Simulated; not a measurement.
# PbNiF6, PBE +U: a self-consistent calculation at fixed positions

Program: an electronic-structure code (development build), plane waves with its own PAW datasets. The cell is strained, with displaced atoms. It was generated, and needn't be a real material.

## Input

Lengths are in Å, energies in eV and positions fractional. Keys for the starting density, mixing and convergence are left out.

```yaml
crystal:
  lattice:
    - [2.636051, 4.568964, -0.005946]
    - [-2.684923, 4.59718, 0.014878]
    - [-0.002361, -3.050759, 4.730872]
  atoms:
    - { symbol: Pb, position: [0.472488, 0.508744, 0.491993] }
    - { symbol: Ni, position: [0.994291, 0.009238, 0.964181] }
    - { symbol: F, position: [0.243524, 0.6363, 0.765318] }
    - { symbol: F, position: [0.927187, 0.224239, 0.7708] }
    - { symbol: F, position: [0.592467, 0.896609, 0.74951] }
    - { symbol: F, position: [0.767874, 0.34113, 0.216175] }
    - { symbol: F, position: [0.144099, 0.761119, 0.257203] }
    - { symbol: F, position: [0.361393, 0.120319, 0.250073] }
kpoints:
  mp_grid: { grid: [4, 4, 4], shift: [0.5, 0.0, 0.5] }
magnetization:
  spin_polarized: true
scf:
  occupations: { method: fermi_dirac }
hamiltonian:
  pseudopotentials: { kind: paw }
  xc: pbe
  hubbard:
    projectors: all-electron-ortho-atomic
    sites:
      - { species: Ni, l: d, u_eff: 3.14 }
      - { species: F, l: p, u_eff: 0.0 }
    v: [{ species: [Ni, F], l: [d, p], v: 1.52, r_cut: 2.084 }]
total_charge: -1
basis:
  ecutwfc: 420
```

## Result

- Free energy: -22588.2790 eV per cell, -2823.5349 eV per atom (its zero depends on the PAW datasets)
- Energy extrapolated to zero smearing: -22588.2514 eV per cell
- Valence electrons: 75
- k-points at the start of the run: 32
- Spin: collinear
- Total spin moment of the cell: about 1.3 μB

Electrons near each atom are the smooth valence density's integral over a sphere (radii in Å: Pb 1.40, Ni 1.38, F 0.96). The spheres may overlap, only waves up to 11 Å⁻¹ are summed, and the values aren't ionic charges. The spin moments are the program's own, from other spheres that don't overlap.

| Atom | Electrons | Spin moment, μB |
|---|---|---|
| Pb 1 | 12.41 | -0.06 |
| Ni 2 | 18.24 | 1.47 |
| F 3 | 6.77 | -0.01 |
| F 4 | 6.78 | 0.02 |
| F 5 | 6.73 | -0.03 |
| F 6 | 6.72 | 0.00 |
| F 7 | 6.79 | -0.03 |
| F 8 | 6.74 | -0.01 |

Long-wave Fourier components of the smooth valence density, as its integral over the cell times exp(-iG·r), in electrons:

| h k l | d, Å | Re | Im |
|---|---|---|---|
| 0 0 1 | 4.734 | 7.43 | 3.03 |
| 0 1 0 | 4.406 | 8.94 | -1.41 |
| 1 1 -1 | 4.359 | 6.59 | -3.80 |
| 1 0 0 | 4.352 | 6.74 | -4.63 |
| 0 1 -1 | 3.861 | 27.7 | -7.00 |
| 1 0 -1 | 3.859 | 27.7 | -0.49 |
| 1 1 0 | 3.854 | 29.4 | -1.65 |
| 0 1 1 | 2.826 | 14.3 | 0.88 |
| 1 1 -2 | 2.804 | 15.4 | -4.41 |
| 1 0 1 | 2.798 | 16.9 | 6.03 |
| 1 2 -1 | 2.662 | 4.44 | -3.57 |
| 1 -1 0 | 2.660 | 3.75 | 4.74 |
| 2 1 -1 | 2.637 | 5.58 | -2.26 |
| 1 0 -2 | 2.420 | 1.73 | -3.41 |

This state isn't known to be the ground state.
